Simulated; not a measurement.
# Al2Y, PBE: a self-consistent calculation at fixed positions

Program: an electronic-structure code (development build), plane waves with its own PAW datasets. The cell is a known structure type with other elements put in, at an estimated volume. It was generated, and needn't be a real material.

## Input

Lengths are in Å, energies in eV and positions fractional. Keys for the starting density, mixing and convergence are left out.

```yaml
crystal:
  lattice:
    - [4.373152, 0.0, 0.0]
    - [-2.186576, 3.787261, 0.0]
    - [0.0, 0.0, 4.147916]
  atoms:
    - { symbol: Al, position: [0.3333, 0.6667, 0.5] }
    - { symbol: Al, position: [0.6666, 0.3333, 0.5] }
    - { symbol: "Y", position: [0.0, 0.0, 0.0] }
kpoints:
  mp_grid: { grid: [5, 5, 4], shift: [0.0, 0.0, 0.5] }
magnetization:
  spin_polarized: false
scf:
  occupations: { method: fermi_dirac, width: 0.0452 }
  lower_state_search: "off"
hamiltonian:
  pseudopotentials: { kind: paw }
  xc: pbe
basis:
  ecutwfc: 420
```

## Result

- Free energy: -4925.0104 eV per cell, -1641.6701 eV per atom (its zero depends on the PAW datasets)
- Energy extrapolated to zero smearing: -4925.0046 eV per cell
- Valence electrons: 17
- k-points at the start of the run: 18
- Spin: not polarised

Electrons near each atom are the smooth valence density's integral over a sphere (radii in Å: Al 1.40, Y 1.40). The spheres may overlap, only waves up to 11 Å⁻¹ are summed, and the values aren't ionic charges.

| Atom | Electrons |
|---|---|
| Al 1 | 2.19 |
| Al 2 | 2.19 |
| Y 3 | 8.79 |

Long-wave Fourier components of the smooth valence density, as the integral over the cell of the density times exp(-iG·r), in electrons:

| h k l | d, Å | Re | Im |
|---|---|---|---|
| 0 0 1 | 4.148 | 4.51 | 0.00 |
| 0 1 0 | 3.787 | 5.46 | 0.00 |
| 1 0 0 | 3.787 | 5.46 | 0.00 |
| 1 -1 0 | 3.787 | 5.46 | 0.00 |
| 0 1 1 | 2.797 | 5.10 | 0.00 |
| 0 1 -1 | 2.797 | 5.10 | 0.00 |
| 1 0 1 | 2.797 | 5.10 | 0.00 |
| 1 0 -1 | 2.797 | 5.10 | 0.00 |
| 1 -1 1 | 2.797 | 5.10 | 0.00 |
| 1 -1 -1 | 2.797 | 5.10 | 0.00 |
| 1 1 0 | 2.187 | 3.19 | 0.00 |
| 1 -2 0 | 2.187 | 3.19 | 0.00 |
| 2 -1 0 | 2.187 | 3.19 | 0.00 |
| 0 0 2 | 2.074 | 2.93 | 0.00 |

This state isn't known to be the ground state.
